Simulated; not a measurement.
# LuAs, r2SCAN: a self-consistent calculation at fixed positions

Program: an electronic-structure code (development build), plane waves with its own PAW datasets. The cell is a known structure type with other elements put in, then strained and with its atoms displaced. It was generated, and needn't be a real material.

## Input

Lengths are in Å, energies in eV and positions fractional. Keys for the starting density, mixing and convergence are left out.

```yaml
crystal:
  lattice:
    - [-0.020784, 2.784196, 2.777339]
    - [2.811484, -0.039781, 2.796336]
    - [2.784516, 2.776224, -0.012812]
  atoms:
    - { symbol: Lu, position: [0.053514, 0.010721, 0.985977] }
    - { symbol: As, position: [0.570521, 0.509331, 0.449489] }
kpoints:
  mp_grid: { grid: [6, 6, 6], shift: [0.5, 0.5, 0.0] }
magnetization:
  spin_polarized: false
scf:
  occupations: { method: cold, width: 0.0151 }
  lower_state_search: "off"
hamiltonian:
  pseudopotentials: { kind: paw }
  xc: r2scan
basis:
  ecutwfc: 500
```

## Result

- Free energy: -19611.6207 eV per cell, -9805.8104 eV per atom (its zero depends on the PAW datasets)
- Energy extrapolated to zero smearing: -19611.6207 eV per cell
- Valence electrons: 40
- k-points at the start of the run: 108
- Spin: not polarised

Electrons near each atom are the smooth valence density's integral over a sphere (radii in Å: Lu 1.40, As 1.40). The spheres may overlap, only waves up to 11 Å⁻¹ are summed, and the values aren't ionic charges.

| Atom | Electrons |
|---|---|
| Lu 1 | 22.90 |
| As 2 | 14.42 |

Long-wave Fourier components of the smooth valence density, as its integral over the cell times exp(-iG·r), in electrons:

| h k l | d, Å | Re | Im |
|---|---|---|---|
| 0 1 0 | 3.267 | 7.23 | -0.58 |
| 1 0 0 | 3.237 | 7.26 | -1.32 |
| 0 0 1 | 3.225 | 7.69 | -1.77 |
| 1 1 1 | 3.205 | 6.51 | -3.59 |
| 0 1 1 | 2.808 | 25.9 | 2.83 |
| 1 0 1 | 2.800 | 25.6 | -5.25 |
| 1 1 0 | 2.793 | 23.6 | -11.1 |
| 1 -1 0 | 2.000 | 18.7 | -6.00 |
| 0 1 -1 | 1.989 | 18.9 | -4.53 |
| 1 2 1 | 1.982 | 18.4 | -6.34 |
| 1 0 -1 | 1.978 | 16.4 | -9.96 |
| 2 1 1 | 1.966 | 15.5 | -11.6 |
| 1 1 2 | 1.966 | 18.9 | -1.85 |
| 0 2 1 | 1.703 | 4.64 | -1.65 |

This state isn't known to be the ground state.
